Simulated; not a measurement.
# Sn3Se6, LDA: a self-consistent calculation at fixed positions

Program: an electronic-structure code (development build), plane waves with its own PAW datasets. The cell is a slab in vacuum. It was generated, and needn't be a real material.

## Input

Lengths are in Å, energies in eV and positions fractional. Keys for the starting density, mixing and convergence are left out.

```yaml
crystal:
  lattice:
    - [3.903329, 0.0, 0.0]
    - [-0.036711, -6.258006, 0.0]
    - [0.0, 0.0, 25.56007356]
  atoms:
    - { symbol: Sn, position: [0.727626, 0.943016, 0.36956509] }
    - { symbol: Sn, position: [0.268702, 0.999144, 0.50216008] }
    - { symbol: Sn, position: [0.727364, 0.994971, 0.64331839] }
    - { symbol: Se, position: [0.191638, 0.250143, 0.3325499] }
    - { symbol: Se, position: [0.775255, 0.2547, 0.45862203] }
    - { symbol: Se, position: [0.243822, 0.264456, 0.59913062] }
    - { symbol: Se, position: [0.243761, 0.728472, 0.40504389] }
    - { symbol: Se, position: [0.809351, 0.701177, 0.55226097] }
    - { symbol: Se, position: [0.154062, 0.67342, 0.6674501] }
kpoints:
  mp_grid: { grid: [5, 3, 1], shift: [0.0, 0.5, 0.0] }
magnetization:
  spin_polarized: false
scf:
  occupations: { method: cold, width: 0.2935 }
  lower_state_search: "off"
hamiltonian:
  pseudopotentials: { kind: paw }
  xc: lda
efield:
  axis: 3
  dipole_correction: true
basis:
  ecutwfc: 420
```

## Result

- Free energy: -49936.7516 eV per cell, -5548.5280 eV per atom (its zero depends on the PAW datasets)
- Energy extrapolated to zero smearing: -49936.7617 eV per cell
- Valence electrons: 138
- k-points at the start of the run: 8
- Spin: not polarised

Electrons near each atom are the smooth valence density's integral over a sphere (radii in Å: Sn 1.40, Se 1.40). The spheres may overlap, only waves up to 11 Å⁻¹ are summed, and the values aren't ionic charges.

| Atom | Electrons |
|---|---|
| Sn 1 | 12.19 |
| Sn 2 | 12.06 |
| Sn 3 | 12.06 |
| Se 4 | 14.72 |
| Se 5 | 14.82 |
| Se 6 | 14.80 |
| Se 7 | 15.00 |
| Se 8 | 14.73 |
| Se 9 | 14.74 |

Long-wave Fourier components of the smooth valence density, as its integral over the cell times exp(-iG·r), in electrons:

| h k l | d, Å | Re | Im |
|---|---|---|---|
| 0 0 1 | 25.560 | -104 | 2.30 |
| 0 0 2 | 12.780 | 30.2 | -2.13 |
| 0 0 3 | 8.520 | 27.5 | -0.38 |
| 0 0 4 | 6.390 | -35.7 | 2.68 |
| 0 1 0 | 6.258 | 20.3 | 2.16 |
| 0 1 1 | 6.079 | -29.1 | -6.96 |
| 0 1 -1 | 6.079 | -3.49 | 3.94 |
| 0 1 2 | 5.620 | 15.0 | 6.32 |
| 0 1 -2 | 5.620 | -1.64 | -7.08 |
| 0 0 5 | 5.112 | 8.01 | -2.39 |
| 0 1 3 | 5.044 | 10.9 | -0.66 |
| 0 1 -3 | 5.044 | -6.02 | 6.90 |
| 0 1 4 | 4.471 | -19.6 | -5.24 |
| 0 1 -4 | 4.471 | 10.1 | -6.04 |

This state isn't known to be the ground state.
